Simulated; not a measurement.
# Cu2F6K2, PBE +U: a self-consistent calculation at fixed positions

Program: an electronic-structure code (development build), plane waves with its own PAW datasets. The cell is a known structure type with other elements put in, at an estimated volume. It was generated, and needn't be a real material.

## Input

Lengths are in Å, energies in eV and positions fractional. Keys for the starting density, mixing and convergence are left out.

```yaml
crystal:
  lattice:
    - [4.17578034, 0.0, 0.0]
    - [0.0, 4.17578034, 0.0]
    - [0.0, 0.0, 8.35156068]
  atoms:
    - { symbol: Cu, position: [0.0, 0.0, 0.0], spin: 1.0 }
    - { symbol: Cu, position: [0.0, 0.0, 0.5], spin: 1.0 }
    - { symbol: F, position: [0.5, 0.0, 0.0] }
    - { symbol: F, position: [0.5, 0.0, 0.5] }
    - { symbol: F, position: [0.0, 0.5, 0.0] }
    - { symbol: F, position: [0.0, 0.5, 0.5] }
    - { symbol: F, position: [0.0, 0.0, 0.25] }
    - { symbol: F, position: [0.0, 0.0, 0.75] }
    - { symbol: K, position: [0.5, 0.5, 0.25] }
    - { symbol: K, position: [0.5, 0.5, 0.75] }
kpoints:
  mp_grid: { grid: [4, 4, 2], shift: [0.0, 0.0, 0.5] }
magnetization:
  spin_polarized: true
scf:
  occupations: { method: fermi_dirac }
hamiltonian:
  pseudopotentials: { kind: paw }
  xc: pbe
  hubbard:
    projectors: all-electron-ortho-atomic
    sites: [{ species: Cu, l: d, u_eff: 2.49 }]
basis:
  ecutwfc: 420
```

## Result

- Free energy: -21179.0181 eV per cell, -2117.9018 eV per atom (its zero depends on the PAW datasets)
- Energy extrapolated to zero smearing: -21178.9866 eV per cell
- Valence electrons: 98
- k-points at the start of the run: 6
- Spin: collinear
- Total spin moment of the cell: about 2.0 μB

Electrons near each atom are the smooth valence density's integral over a sphere (radii in Å: Cu 1.40, F 0.96, K 1.40). The spheres may overlap, only waves up to 11 Å⁻¹ are summed, and the values aren't ionic charges. The spin moments are the program's own, from other spheres that don't overlap.

| Atom | Electrons | Spin moment, μB |
|---|---|---|
| Cu 1 | 18.37 | 0.70 |
| Cu 2 | 18.37 | 0.70 |
| F 3 | 6.68 | 0.10 |
| F 4 | 6.68 | 0.10 |
| F 5 | 6.68 | 0.10 |
| F 6 | 6.68 | 0.10 |
| F 7 | 6.68 | 0.09 |
| F 8 | 6.68 | 0.09 |
| K 9 | 7.74 | 0.00 |
| K 10 | 7.74 | 0.00 |

Long-wave Fourier components of the smooth valence density, as the integral over the cell of the density times exp(-iG·r), in electrons:

| h k l | d, Å | Re | Im |
|---|---|---|---|
| 0 0 2 | 4.176 | 31.9 | 0.00 |
| 0 1 0 | 4.176 | 31.9 | 0.00 |
| 1 0 0 | 4.176 | 31.9 | 0.00 |
| 0 1 2 | 2.953 | 27.6 | 0.00 |
| 0 1 -2 | 2.953 | 27.6 | 0.00 |
| 1 0 2 | 2.953 | 27.6 | 0.00 |
| 1 0 -2 | 2.953 | 27.6 | 0.00 |
| 1 1 0 | 2.953 | 27.6 | 0.00 |
| 1 -1 0 | 2.953 | 27.6 | 0.00 |
| 1 1 2 | 2.411 | -10.6 | 0.00 |
| 1 1 -2 | 2.411 | -10.6 | 0.00 |
| 1 -1 2 | 2.411 | -10.6 | 0.00 |
| 1 -1 -2 | 2.411 | -10.6 | 0.00 |
| 0 0 4 | 2.088 | 54.8 | 0.00 |

This state isn't known to be the ground state.
